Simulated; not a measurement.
# KF3Co, r2SCAN: a self-consistent calculation at fixed positions

Program: an electronic-structure code (development build), plane waves with its own PAW datasets. The cell matches entry 2310428 of the Crystallography Open Database, at 1.029 times its volume per atom.

## Input

Lengths are in Å, energies in eV and positions fractional. Keys for the starting density, mixing and convergence are left out.

```yaml
crystal:
  lattice:
    - [4.109859, 0.0, 0.0]
    - [0.0, 4.109859, 0.0]
    - [0.0, 0.0, 4.109859]
  atoms:
    - { symbol: K, position: [0.0, 0.0, 0.0] }
    - { symbol: F, position: [0.0, 0.5, 0.5] }
    - { symbol: F, position: [0.5, 0.0, 0.5] }
    - { symbol: F, position: [0.5, 0.5, 0.0] }
    - { symbol: Co, position: [0.5, 0.5, 0.5] }
kpoints:
  mp_grid: { grid: [5, 5, 5], shift: [0.0, 0.0, 0.0] }
magnetization:
  spin_polarized: false
scf:
  occupations: { method: fermi_dirac }
  lower_state_search: "off"
hamiltonian:
  pseudopotentials: { kind: paw }
  xc: r2scan
basis:
  ecutwfc: 500
```

## Result

- Free energy: -9105.9859 eV per cell, -1821.1972 eV per atom (its zero depends on the PAW datasets)
- Energy extrapolated to zero smearing: -9105.9470 eV per cell
- Valence electrons: 47
- k-points at the start of the run: 10
- Spin: not polarised

Electrons near each atom are the smooth valence density's integral over a sphere (radii in Å: K 1.40, F 0.96, Co 1.39). The spheres may overlap, only waves up to 11 Å⁻¹ are summed, and the values aren't ionic charges.

| Atom | Electrons |
|---|---|
| K 1 | 7.80 |
| F 2 | 6.71 |
| F 3 | 6.71 |
| F 4 | 6.71 |
| Co 5 | 16.43 |

Long-wave Fourier components of the smooth valence density, as its integral over the cell times exp(-iG·r), in electrons:

| h k l | d, Å | Re | Im |
|---|---|---|---|
| 0 0 1 | 4.110 | -13.9 | 0.00 |
| 0 1 0 | 4.110 | -13.9 | 0.00 |
| 1 0 0 | 4.110 | -13.9 | 0.00 |
| 0 1 1 | 2.906 | 11.7 | 0.00 |
| 0 1 -1 | 2.906 | 11.7 | 0.00 |
| 1 0 1 | 2.906 | 11.7 | 0.00 |
| 1 0 -1 | 2.906 | 11.7 | 0.00 |
| 1 1 0 | 2.906 | 11.7 | 0.00 |
| 1 -1 0 | 2.906 | 11.7 | 0.00 |
| 1 1 1 | 2.373 | 7.04 | 0.00 |
| 1 1 -1 | 2.373 | 7.04 | 0.00 |
| 1 -1 1 | 2.373 | 7.04 | 0.00 |
| 1 -1 -1 | 2.373 | 7.04 | 0.00 |
| 0 0 2 | 2.055 | 25.3 | 0.00 |

This state isn't known to be the ground state.
